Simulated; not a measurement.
# TmGa3, revPBE with spin-orbit coupling: a self-consistent calculation at fixed positions

Program: an electronic-structure code (development build), plane waves with its own PAW datasets. The cell matches entry 4001870 of the Crystallography Open Database, at 0.971 times its volume per atom.

## Input

Lengths are in Å, energies in eV and positions fractional. Keys for the starting density, mixing and convergence are left out.

```yaml
crystal:
  lattice:
    - [4.16184311, 0.0, 0.0]
    - [0.0, 4.16184311, 0.0]
    - [0.0, 0.0, 4.16184311]
  atoms:
    - { symbol: Tm, position: [0.0, 0.0, 0.0], spin: 2, spin_axis: [0.0, 0.0, 1.0] }
    - { symbol: Ga, position: [0.0, 0.5, 0.5] }
    - { symbol: Ga, position: [0.5, 0.0, 0.5] }
    - { symbol: Ga, position: [0.5, 0.5, 0.0] }
kpoints:
  mp_grid: { grid: [4, 4, 4], shift: [0.5, 0.5, 0.5] }
magnetization:
  noncollinear: true
  spin_orbit: true
scf:
  occupations: { method: cold, width: 0.2548 }
hamiltonian:
  pseudopotentials: { kind: paw_fr }
  xc: revpbe
basis:
  ecutwfc: 420
```

## Result

- Free energy: -24298.0722 eV per cell, -6074.5180 eV per atom (its zero depends on the PAW datasets)
- Energy extrapolated to zero smearing: -24298.0658 eV per cell
- Valence electrons: 62
- k-points at the start of the run: 6
- Spin: spinor wavefunctions
- Total spin moment of the cell: about (0.0, 0.0, 1.0) μB

Electrons near each atom are the smooth valence density's integral over a sphere (radii in Å: Tm 1.40, Ga 1.40). The spheres may overlap, only waves up to 11 Å⁻¹ are summed, and the values aren't ionic charges. The spin moments are the program's own, under a smooth weight round each atom that overlaps its neighbours', so an atom can show some of a neighbour's spin and they needn't add up to the total.

| Atom | Electrons | Spin moment (x, y, z), μB |
|---|---|---|
| Tm 1 | 21.05 | 0.00, 0.00, 1.01 |
| Ga 2 | 12.04 | 0.00, 0.00, -0.01 |
| Ga 3 | 12.04 | 0.00, 0.00, -0.01 |
| Ga 4 | 12.04 | 0.00, 0.00, -0.01 |

Long-wave Fourier components of the smooth valence density, as its integral over the cell times exp(-iG·r), in electrons:

| h k l | d, Å | Re | Im |
|---|---|---|---|
| 0 0 1 | 4.162 | 7.93 | 0.00 |
| 0 1 0 | 4.162 | 7.92 | 0.00 |
| 1 0 0 | 4.162 | 7.92 | 0.00 |
| 0 1 1 | 2.943 | 6.50 | 0.00 |
| 0 1 -1 | 2.943 | 6.50 | 0.00 |
| 1 0 1 | 2.943 | 6.50 | 0.00 |
| 1 0 -1 | 2.943 | 6.50 | 0.00 |
| 1 1 0 | 2.943 | 6.50 | 0.00 |
| 1 -1 0 | 2.943 | 6.50 | 0.00 |
| 1 1 1 | 2.403 | 37.2 | 0.00 |
| 1 1 -1 | 2.403 | 37.2 | 0.00 |
| 1 -1 1 | 2.403 | 37.2 | 0.00 |
| 1 -1 -1 | 2.403 | 37.2 | 0.00 |
| 0 0 2 | 2.081 | 33.4 | 0.00 |

This state isn't known to be the ground state. An open f shell has many self-consistent states, and a run often ends in a higher one.
